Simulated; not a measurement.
# As6Sc8, PBE: a self-consistent calculation at fixed positions

Program: an electronic-structure code (development build), plane waves with its own PAW datasets. The cell is disordered. It was generated, and needn't be a real material.

## Input

Lengths are in Å, energies in eV and positions fractional. Keys for the starting density, mixing and convergence are left out.

```yaml
crystal:
  lattice:
    - [7.209083, 0.080187, 0.717303]
    - [-1.404295, 7.361335, -0.428673]
    - [1.002253, 0.283802, 5.081729]
  atoms:
    - { symbol: As, position: [0.080711, 0.090611, 0.288645] }
    - { symbol: As, position: [0.989714, 0.782171, 0.169913] }
    - { symbol: Sc, position: [0.261621, 0.83702, 0.423146] }
    - { symbol: As, position: [0.926806, 0.929583, 0.692514] }
    - { symbol: As, position: [0.396503, 0.059514, 0.909368] }
    - { symbol: Sc, position: [0.887599, 0.425901, 0.307381] }
    - { symbol: Sc, position: [0.328057, 0.38317, 0.056832] }
    - { symbol: Sc, position: [0.550974, 0.602013, 0.376065] }
    - { symbol: Sc, position: [0.558554, 0.774044, 0.881469] }
    - { symbol: Sc, position: [0.149559, 0.416761, 0.634152] }
    - { symbol: As, position: [0.849009, 0.572866, 0.877812] }
    - { symbol: As, position: [0.729517, 0.938192, 0.230862] }
    - { symbol: Sc, position: [0.477531, 0.206598, 0.428948] }
    - { symbol: Sc, position: [0.759046, 0.20699, 0.892418] }
kpoints:
  mp_grid: { grid: [3, 3, 4], shift: [0.5, 0.0, 0.0] }
magnetization:
  spin_polarized: false
scf:
  occupations: { method: fermi_dirac }
  lower_state_search: "off"
hamiltonian:
  pseudopotentials: { kind: paw }
  xc: pbe
basis:
  ecutwfc: 420
```

## Result

- Free energy: -46223.3940 eV per cell, -3301.6710 eV per atom (its zero depends on the PAW datasets)
- Energy extrapolated to zero smearing: -46223.1717 eV per cell
- Valence electrons: 178
- k-points at the start of the run: 19
- Spin: not polarised

Electrons near each atom are the smooth valence density's integral over a sphere (radii in Å: As 1.40, Sc 1.40). The spheres may overlap, only waves up to 11 Å⁻¹ are summed, and the values aren't ionic charges.

| Atom | Electrons |
|---|---|
| As 1 | 14.45 |
| As 2 | 14.45 |
| Sc 3 | 9.72 |
| As 4 | 14.40 |
| As 5 | 14.36 |
| Sc 6 | 9.76 |
| Sc 7 | 9.78 |
| Sc 8 | 9.85 |
| Sc 9 | 9.82 |
| Sc 10 | 9.76 |
| As 11 | 14.35 |
| As 12 | 14.42 |
| Sc 13 | 9.75 |
| Sc 14 | 9.83 |

Long-wave Fourier components of the smooth valence density, as its integral over the cell times exp(-iG·r), in electrons:

| h k l | d, Å | Re | Im |
|---|---|---|---|
| 0 1 0 | 7.382 | 19.6 | 7.49 |
| 1 0 0 | 6.824 | 13.7 | 11.8 |
| 1 -1 0 | 5.524 | 15.5 | -11.6 |
| 0 0 1 | 4.964 | 10.8 | -15.7 |
| 1 0 1 | 4.711 | -8.27 | 7.44 |
| 1 1 0 | 4.619 | -14.4 | 6.99 |
| 1 -1 1 | 4.182 | -5.74 | -19.4 |
| 0 1 1 | 4.148 | 3.86 | -4.36 |
| 0 1 -1 | 4.091 | -1.73 | 8.85 |
| 1 1 1 | 3.789 | -18.4 | -6.67 |
| 0 2 0 | 3.691 | 12.8 | 8.00 |
| 1 0 -1 | 3.557 | -1.39 | 17.1 |
| 1 -2 0 | 3.518 | 7.79 | -11.2 |
| 2 0 0 | 3.412 | 10.7 | 19.8 |

This state isn't known to be the ground state.
